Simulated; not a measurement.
# F6InTa, BLYP: a self-consistent calculation at fixed positions

Program: an electronic-structure code (development build), plane waves with its own PAW datasets. The cell is a known structure type with other elements put in, at an estimated volume. It was generated, and needn't be a real material.

## Input

Lengths are in Å, energies in eV and positions fractional. Keys for the starting density, mixing and convergence are left out.

```yaml
crystal:
  lattice:
    - [5.373654, 0.0, 0.0]
    - [-2.686827, 4.653725, 0.0]
    - [-2.686827, 1.551242, 4.742049]
  atoms:
    - { symbol: F, position: [0.385, 0.96, 0.21] }
    - { symbol: F, position: [0.04, 0.215, 0.21] }
    - { symbol: F, position: [0.785, 0.615, 0.21] }
    - { symbol: F, position: [0.615, 0.04, 0.79] }
    - { symbol: F, position: [0.96, 0.785, 0.79] }
    - { symbol: F, position: [0.215, 0.385, 0.79] }
    - { symbol: In, position: [0.0, 0.0, 0.0] }
    - { symbol: Ta, position: [0.5, 0.5, 0.5] }
kpoints:
  mp_grid: { grid: [4, 4, 4], shift: [0.0, 0.0, 0.5] }
magnetization:
  spin_polarized: false
scf:
  occupations: { method: fermi_dirac }
  lower_state_search: "off"
hamiltonian:
  pseudopotentials: { kind: paw }
  xc: blyp
basis:
  ecutwfc: 420
```

## Result

- Free energy: -20432.4615 eV per cell, -2554.0577 eV per atom (its zero depends on the PAW datasets)
- Energy extrapolated to zero smearing: -20432.2825 eV per cell
- Valence electrons: 68
- k-points at the start of the run: 12
- Spin: not polarised

Electrons near each atom are the smooth valence density's integral over a sphere (radii in Å: F 0.96, In 1.40, Ta 1.40). The spheres may overlap, only waves up to 11 Å⁻¹ are summed, and the values aren't ionic charges.

| Atom | Electrons |
|---|---|
| F 1 | 6.74 |
| F 2 | 6.74 |
| F 3 | 6.74 |
| F 4 | 6.74 |
| F 5 | 6.74 |
| F 6 | 6.74 |
| In 7 | 12.96 |
| Ta 8 | 10.44 |

Long-wave Fourier components of the smooth valence density, as its integral over the cell times exp(-iG·r), in electrons:

| h k l | d, Å | Re | Im |
|---|---|---|---|
| 0 0 1 | 4.742 | 10.3 | 0.00 |
| 0 1 0 | 4.423 | 6.29 | 0.00 |
| 1 0 0 | 4.423 | 6.29 | 0.00 |
| 1 -1 -1 | 4.423 | 6.29 | 0.00 |
| 1 0 -1 | 3.894 | 17.5 | 0.00 |
| 1 -1 0 | 3.894 | 17.5 | 0.00 |
| 0 1 1 | 3.894 | 17.5 | 0.00 |
| 0 1 -1 | 2.826 | 15.0 | 0.00 |
| 1 0 1 | 2.826 | 15.0 | 0.00 |
| 1 -1 -2 | 2.826 | 15.0 | 0.00 |
| 1 1 0 | 2.687 | -1.87 | 0.00 |
| 1 -2 -1 | 2.687 | -1.87 | 0.00 |
| 2 -1 -1 | 2.687 | -1.87 | 0.00 |
| 0 1 2 | 2.428 | -2.76 | 0.00 |

This state isn't known to be the ground state.
